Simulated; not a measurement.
# YN, HSE06: a self-consistent calculation at fixed positions

Program: an electronic-structure code (development build), plane waves with its own PAW datasets. The cell matches entry 1538753 of the Crystallography Open Database, at 0.974 times its volume per atom.

## Input

Lengths are in Å, energies in eV and positions fractional. Keys for the starting density, mixing and convergence are left out.

```yaml
crystal:
  lattice:
    - [0.0, 2.424916, 2.424916]
    - [2.424916, 0.0, 2.424916]
    - [2.424916, 2.424916, 0.0]
  atoms:
    - { symbol: "Y", position: [0.0, 0.0, 0.0] }
    - { symbol: "N", position: [0.5, 0.5, 0.5] }
kpoints:
  mp_grid: { grid: [4, 4, 4], shift: [0, 0, 0] }
magnetization:
  spin_polarized: false
scf:
  occupations: { method: fermi_dirac }
hamiltonian:
  pseudopotentials: { kind: paw }
  xc: hse06
basis:
  ecutwfc: 420
```

## Result

The hybrid ran on the mesh above. Its free energy and density were then corrected to a 6×6×6 mesh, by adding the change that a PBE run showed between the two meshes.

- Free energy: -4238.5550 eV per cell, -2119.2775 eV per atom (its zero depends on the PAW datasets)
- Valence electrons: 16
- k-points at the start of the run: 8
- Spin: not polarised

Electrons near each atom are the smooth valence density's integral over a sphere (radii in Å: Y 1.40, N 1.02). The spheres may overlap, only waves up to 11 Å⁻¹ are summed, and the values aren't ionic charges.

| Atom | Electrons |
|---|---|
| Y 1 | 9.04 |
| N 2 | 4.90 |

Long-wave Fourier components of the smooth valence density, as its integral over the cell times exp(-iG·r), in electrons:

| h k l | d, Å | Re | Im |
|---|---|---|---|
| 0 0 1 | 2.800 | 1.52 | 0.00 |
| 0 1 0 | 2.800 | 1.52 | 0.00 |
| 1 0 0 | 2.800 | 1.52 | 0.00 |
| 1 1 1 | 2.800 | 1.52 | 0.00 |
| 0 1 1 | 2.425 | 6.87 | 0.00 |
| 1 0 1 | 2.425 | 6.87 | 0.00 |
| 1 1 0 | 2.425 | 6.87 | 0.00 |
| 1 2 1 | 1.715 | 3.36 | 0.00 |
| 2 1 1 | 1.715 | 3.36 | 0.00 |
| 0 1 -1 | 1.715 | 3.36 | 0.00 |
| 1 0 -1 | 1.715 | 3.36 | 0.00 |
| 1 1 2 | 1.715 | 3.36 | 0.00 |
| 1 -1 0 | 1.715 | 3.36 | 0.00 |
| 0 1 2 | 1.462 | 0.27 | 0.00 |

This state isn't known to be the ground state.
